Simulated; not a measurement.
# Bi4Br4S4, PBE: a self-consistent calculation at fixed positions

Program: an electronic-structure code (development build), plane waves with its own PAW datasets. The cell is a known structure type with other elements put in, at an estimated volume. It was generated, and needn't be a real material.

## Input

Lengths are in Å, energies in eV and positions fractional. Keys for the starting density, mixing and convergence are left out.

```yaml
crystal:
  lattice:
    - [8.286084, 0.0, 0.0]
    - [0.0, 9.820915, 0.0]
    - [0.0, 0.0, 3.982537]
  atoms:
    - { symbol: Bi, position: [0.1205, 0.1326, 0.25] }
    - { symbol: Bi, position: [0.8795, 0.8674, 0.75] }
    - { symbol: Bi, position: [0.6205, 0.3674, 0.25] }
    - { symbol: Bi, position: [0.3795, 0.6326, 0.75] }
    - { symbol: Br, position: [0.5133, 0.8227, 0.25] }
    - { symbol: Br, position: [0.4867, 0.1773, 0.75] }
    - { symbol: Br, position: [0.0133, 0.6773, 0.25] }
    - { symbol: Br, position: [0.9867, 0.3227, 0.75] }
    - { symbol: S, position: [0.8376, 0.0456, 0.25] }
    - { symbol: S, position: [0.1624, 0.9544, 0.75] }
    - { symbol: S, position: [0.3376, 0.4544, 0.25] }
    - { symbol: S, position: [0.6624, 0.5456, 0.75] }
kpoints:
  mp_grid: { grid: [2, 2, 5], shift: [0.0, 0.5, 0.0] }
magnetization:
  spin_polarized: false
scf:
  occupations: { method: fermi_dirac, width: 0.0242 }
  lower_state_search: "off"
hamiltonian:
  pseudopotentials: { kind: paw }
  xc: pbe
basis:
  ecutwfc: 420
```

## Result

- Free energy: -64333.0681 eV per cell, -5361.0890 eV per atom (its zero depends on the PAW datasets)
- Energy extrapolated to zero smearing: -64333.0681 eV per cell
- Valence electrons: 112
- k-points at the start of the run: 6
- Spin: not polarised

Electrons near each atom are the smooth valence density's integral over a sphere (radii in Å: Bi 1.40, Br 1.40, S 1.32). The spheres may overlap, only waves up to 11 Å⁻¹ are summed, and the values aren't ionic charges.

| Atom | Electrons |
|---|---|
| Bi 1 | 12.73 |
| Bi 2 | 12.73 |
| Bi 3 | 12.73 |
| Bi 4 | 12.73 |
| Br 5 | 6.06 |
| Br 6 | 6.06 |
| Br 7 | 6.06 |
| Br 8 | 6.06 |
| S 9 | 5.37 |
| S 10 | 5.37 |
| S 11 | 5.37 |
| S 12 | 5.37 |

Long-wave Fourier components of the smooth valence density, as its integral over the cell times exp(-iG·r), in electrons:

| h k l | d, Å | Re | Im |
|---|---|---|---|
| 1 1 0 | 6.333 | 24.4 | 0.00 |
| 1 -1 0 | 6.333 | 24.4 | 0.00 |
| 0 2 0 | 4.910 | -1.77 | 0.00 |
| 1 2 0 | 4.224 | -22.0 | 0.00 |
| 1 -2 0 | 4.224 | 22.0 | 0.00 |
| 2 0 0 | 4.143 | 12.7 | 0.00 |
| 2 1 0 | 3.817 | -22.5 | 0.00 |
| 2 -1 0 | 3.817 | 22.5 | 0.00 |
| 0 1 1 | 3.691 | -17.7 | 0.00 |
| 0 1 -1 | 3.691 | 17.7 | 0.00 |
| 1 1 1 | 3.371 | -5.40 | 0.00 |
| 1 1 -1 | 3.371 | 5.40 | 0.00 |
| 1 -1 1 | 3.371 | -5.40 | 0.00 |
| 1 -1 -1 | 3.371 | 5.40 | 0.00 |

This state isn't known to be the ground state.
